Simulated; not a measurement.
# Se2Rh2Be, a composed functional: a self-consistent calculation at fixed positions

Program: an electronic-structure code (development build), plane waves with its own PAW datasets. The cell is a crystal's, with a point defect. It was generated, and needn't be a real material.

## Input

Lengths are in Å, energies in eV and positions fractional. Keys for the starting density, mixing and convergence are left out.

```yaml
crystal:
  lattice:
    - [1.929813, 3.308844, -0.015697]
    - [-1.879032, 3.279526, -0.010304]
    - [-0.00817, -0.022743, 5.75845]
  atoms:
    - { symbol: Se, position: [0.300624, 0.354139, 0.271344] }
    - { symbol: Se, position: [0.664728, 0.715391, 0.759753] }
    - { symbol: Rh, position: [0.076839, 0.940698, 0.016014] }
    - { symbol: Rh, position: [0.051108, 0.001264, 0.486354] }
    - { symbol: Be, position: [0.329367, 0.302549, 0.8218] }
kpoints:
  mp_grid: { grid: [5, 6, 3], shift: [0.0, 0.0, 0.0] }
magnetization:
  spin_polarized: false
scf:
  occupations: { method: fermi_dirac, width: 0.0867 }
  lower_state_search: "off"
hamiltonian:
  pseudopotentials: { kind: paw }
  xc: { exchange: { b88: 0.23, rpw86: 0.77 }, correlation: pbe }
basis:
  ecutwfc: 420
```

## Result

- Free energy: -23969.0373 eV per cell, -4793.8075 eV per atom (its zero depends on the PAW datasets)
- Energy extrapolated to zero smearing: -23969.0052 eV per cell
- Valence electrons: 68
- k-points at the start of the run: 46
- Spin: not polarised

Electrons near each atom are the smooth valence density's integral over a sphere (radii in Å: Se 1.40, Rh 1.40, Be 1.31). The spheres may overlap, only waves up to 11 Å⁻¹ are summed, and the values aren't ionic charges.

| Atom | Electrons |
|---|---|
| Se 1 | 15.36 |
| Se 2 | 15.52 |
| Rh 3 | 16.55 |
| Rh 4 | 16.44 |
| Be 5 | 2.57 |

Long-wave Fourier components of the smooth valence density, as its integral over the cell times exp(-iG·r), in electrons:

| h k l | d, Å | Re | Im |
|---|---|---|---|
| 0 0 1 | 5.758 | -0.42 | -1.42 |
| 1 0 0 | 3.319 | 11.4 | -10.7 |
| 1 1 0 | 3.294 | 7.06 | -2.91 |
| 0 1 0 | 3.275 | 12.6 | 5.58 |
| 1 0 -1 | 2.884 | 18.7 | 4.23 |
| 0 0 2 | 2.879 | -0.54 | 4.28 |
| 1 1 -1 | 2.869 | -14.5 | 4.79 |
| 1 0 1 | 2.868 | -20.0 | -3.93 |
| 1 1 1 | 2.849 | 15.7 | -3.21 |
| 0 1 -1 | 2.849 | 17.6 | 3.22 |
| 0 1 1 | 2.845 | -17.8 | 7.48 |
| 1 0 -2 | 2.182 | 19.6 | -3.98 |
| 1 1 -2 | 2.176 | 26.3 | -1.90 |
| 1 0 2 | 2.168 | 21.5 | -6.67 |

This state isn't known to be the ground state.
